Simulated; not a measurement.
# SO4Zn, r2SCAN: a self-consistent calculation at fixed positions

Program: an electronic-structure code (development build), plane waves with its own PAW datasets. The cell is a known structure type with other elements put in, at an estimated volume, with no exact symmetry. It was generated, and needn't be a real material.

## Input

Lengths are in Å, energies in eV and positions fractional. Keys for the starting density, mixing and convergence are left out.

```yaml
crystal:
  lattice:
    - [0.06981024, 3.57208552, 3.65803727]
    - [3.59656883, -0.03363578, 3.7614823]
    - [3.53620729, 3.61517001, 0.02672575]
  atoms:
    - { symbol: S, position: [0.970869, 0.034862, 0.983957] }
    - { symbol: O, position: [0.876772, 0.852208, 0.909996] }
    - { symbol: O, position: [0.882914, 0.892188, 0.336571] }
    - { symbol: O, position: [0.375601, 0.857745, 0.870482] }
    - { symbol: O, position: [0.884182, 0.343099, 0.877181] }
    - { symbol: Zn, position: [0.747743, 0.751851, 0.750432] }
kpoints:
  mp_grid: { grid: [5, 4, 4], shift: [0.0, 0.0, 0.0] }
magnetization:
  spin_polarized: false
scf:
  occupations: { method: fermi_dirac, width: 0.1172 }
  lower_state_search: "off"
hamiltonian:
  pseudopotentials: { kind: paw }
  xc: r2scan
basis:
  ecutwfc: 500
```

## Result

- Free energy: -6498.9320 eV per cell, -1083.1553 eV per atom (its zero depends on the PAW datasets)
- Energy extrapolated to zero smearing: -6498.9320 eV per cell
- Valence electrons: 42
- k-points at the start of the run: 42
- Spin: not polarised

Electrons near each atom are the smooth valence density's integral over a sphere (radii in Å: S 1.32, O 0.95, Zn 1.40). The spheres may overlap, only waves up to 11 Å⁻¹ are summed, and the values aren't ionic charges.

| Atom | Electrons |
|---|---|
| S 1 | 10.18 |
| O 2 | 6.11 |
| O 3 | 6.11 |
| O 4 | 6.07 |
| O 5 | 6.31 |
| Zn 6 | 14.93 |

Long-wave Fourier components of the smooth valence density, as the integral over the cell of the density times exp(-iG·r), in electrons:

| h k l | d, Å | Re | Im |
|---|---|---|---|
| 0 1 0 | 4.244 | 11.3 | 16.3 |
| 1 1 1 | 4.194 | 12.4 | -15.2 |
| 0 0 1 | 4.151 | 12.4 | 15.7 |
| 1 0 0 | 4.087 | 10.8 | 17.0 |
| 1 1 0 | 3.694 | -4.84 | -0.13 |
| 1 0 1 | 3.610 | -3.74 | 0.49 |
| 0 1 1 | 3.530 | -4.97 | -0.03 |
| 0 1 -1 | 2.609 | 9.33 | 1.69 |
| 1 2 1 | 2.599 | 9.38 | -1.09 |
| 2 1 1 | 2.555 | 9.20 | 0.81 |
| 1 1 2 | 2.528 | 9.44 | 1.26 |
| 1 -1 0 | 2.520 | 9.03 | 1.97 |
| 1 0 -1 | 2.507 | 9.13 | 2.19 |
| 1 2 0 | 2.249 | -4.12 | -2.92 |

This state isn't known to be the ground state.
